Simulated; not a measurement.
# PrHg, PBE: a self-consistent calculation at fixed positions

Program: an electronic-structure code (development build), plane waves with its own PAW datasets. The cell matches entry 1523854 of the Crystallography Open Database, at 1.021 times its volume per atom.

## Input

Lengths are in Å, energies in eV and positions fractional. Keys for the starting density, mixing and convergence are left out.

```yaml
crystal:
  lattice:
    - [3.825178, 0.0, 0.0]
    - [0.0, 3.825178, 0.0]
    - [0.0, 0.0, 3.825178]
  atoms:
    - { symbol: Pr, position: [0.5, 0.5, 0.5] }
    - { symbol: Hg, position: [0.0, 0.0, 0.0] }
kpoints:
  mp_grid: { grid: [5, 5, 5], shift: [0.0, 0.0, 0.0] }
magnetization:
  spin_polarized: false
scf:
  occupations: { method: fermi_dirac }
  lower_state_search: "off"
hamiltonian:
  pseudopotentials: { kind: paw }
  xc: pbe
basis:
  ecutwfc: 420
```

## Result

- Free energy: -20748.2903 eV per cell, -10374.1451 eV per atom (its zero depends on the PAW datasets)
- Energy extrapolated to zero smearing: -20748.0324 eV per cell
- Valence electrons: 33
- k-points at the start of the run: 10
- Spin: not polarised

Electrons near each atom are the smooth valence density's integral over a sphere (radii in Å: Pr 1.40, Hg 1.40). The spheres may overlap, only waves up to 11 Å⁻¹ are summed, and the values aren't ionic charges.

| Atom | Electrons |
|---|---|
| Pr 1 | 10.40 |
| Hg 2 | 18.66 |

Long-wave Fourier components of the smooth valence density, as its integral over the cell times exp(-iG·r), in electrons:

| h k l | d, Å | Re | Im |
|---|---|---|---|
| 0 0 1 | 3.825 | 7.39 | 0.00 |
| 0 1 0 | 3.825 | 7.39 | 0.00 |
| 1 0 0 | 3.825 | 7.39 | 0.00 |
| 0 1 1 | 2.705 | 16.1 | 0.00 |
| 0 1 -1 | 2.705 | 16.1 | 0.00 |
| 1 0 1 | 2.705 | 16.1 | 0.00 |
| 1 0 -1 | 2.705 | 16.1 | 0.00 |
| 1 1 0 | 2.705 | 16.1 | 0.00 |
| 1 -1 0 | 2.705 | 16.1 | 0.00 |
| 1 1 1 | 2.208 | 5.59 | 0.00 |
| 1 1 -1 | 2.208 | 5.59 | 0.00 |
| 1 -1 1 | 2.208 | 5.59 | 0.00 |
| 1 -1 -1 | 2.208 | 5.59 | 0.00 |
| 0 0 2 | 1.913 | 9.29 | 0.00 |

This state isn't known to be the ground state.
